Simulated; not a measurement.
# Be2Re2, PBE: a self-consistent calculation at fixed positions

Program: an electronic-structure code (development build), plane waves with its own PAW datasets. The cell is a known structure type with other elements put in, at an estimated volume. It was generated, and needn't be a real material.

## Input

Lengths are in Å, energies in eV and positions fractional. Keys for the starting density, mixing and convergence are left out.

```yaml
crystal:
  lattice:
    - [1.50007182, 2.59819959, 0.0]
    - [-1.50007182, 2.59819959, 0.0]
    - [0.0, 0.0, 4.87220691]
  atoms:
    - { symbol: Be, position: [0.33333, 0.33334, 0.0] }
    - { symbol: Be, position: [0.66666, 0.66667, 0.5] }
    - { symbol: Re, position: [0.33333, 0.33334, 0.3773] }
    - { symbol: Re, position: [0.66666, 0.66667, 0.8773] }
kpoints:
  mp_grid: { grid: [7, 7, 4], shift: [0.0, 0.0, 0.5] }
magnetization:
  spin_polarized: false
scf:
  occupations: { method: fermi_dirac }
  lower_state_search: "off"
hamiltonian:
  pseudopotentials: { kind: paw }
  xc: pbe
basis:
  ecutwfc: 420
```

## Result

- Free energy: -21907.3925 eV per cell, -5476.8481 eV per atom (its zero depends on the PAW datasets)
- Energy extrapolated to zero smearing: -21907.3521 eV per cell
- Valence electrons: 34
- k-points at the start of the run: 16
- Spin: not polarised

Electrons near each atom are the smooth valence density's integral over a sphere (radii in Å: Be 1.31, Re 1.40). The spheres may overlap, only waves up to 11 Å⁻¹ are summed, and the values aren't ionic charges.

| Atom | Electrons |
|---|---|
| Be 1 | 6.42 |
| Be 2 | 6.42 |
| Re 3 | 14.68 |
| Re 4 | 14.68 |

Long-wave Fourier components of the smooth valence density, as its integral over the cell times exp(-iG·r), in electrons:

| h k l | d, Å | Re | Im |
|---|---|---|---|
| 0 1 0 | 2.598 | -7.55 | 0.00 |
| 1 0 0 | 2.598 | -7.55 | 0.00 |
| 1 1 0 | 2.598 | -7.55 | 0.00 |
| 0 0 2 | 2.436 | 1.34 | 12.7 |
| 0 1 1 | 2.293 | -7.02 | 6.58 |
| 0 1 -1 | 2.293 | 7.02 | 6.58 |
| 1 0 1 | 2.293 | -7.02 | 6.58 |
| 1 0 -1 | 2.293 | 7.02 | 6.58 |
| 1 1 1 | 2.293 | 7.02 | -6.58 |
| 1 1 -1 | 2.293 | -7.02 | -6.58 |
| 0 1 2 | 1.777 | -0.16 | -3.59 |
| 0 1 -2 | 1.777 | -0.16 | 3.59 |
| 1 0 2 | 1.777 | -0.16 | -3.59 |
| 1 0 -2 | 1.777 | -0.16 | 3.59 |

This state isn't known to be the ground state.
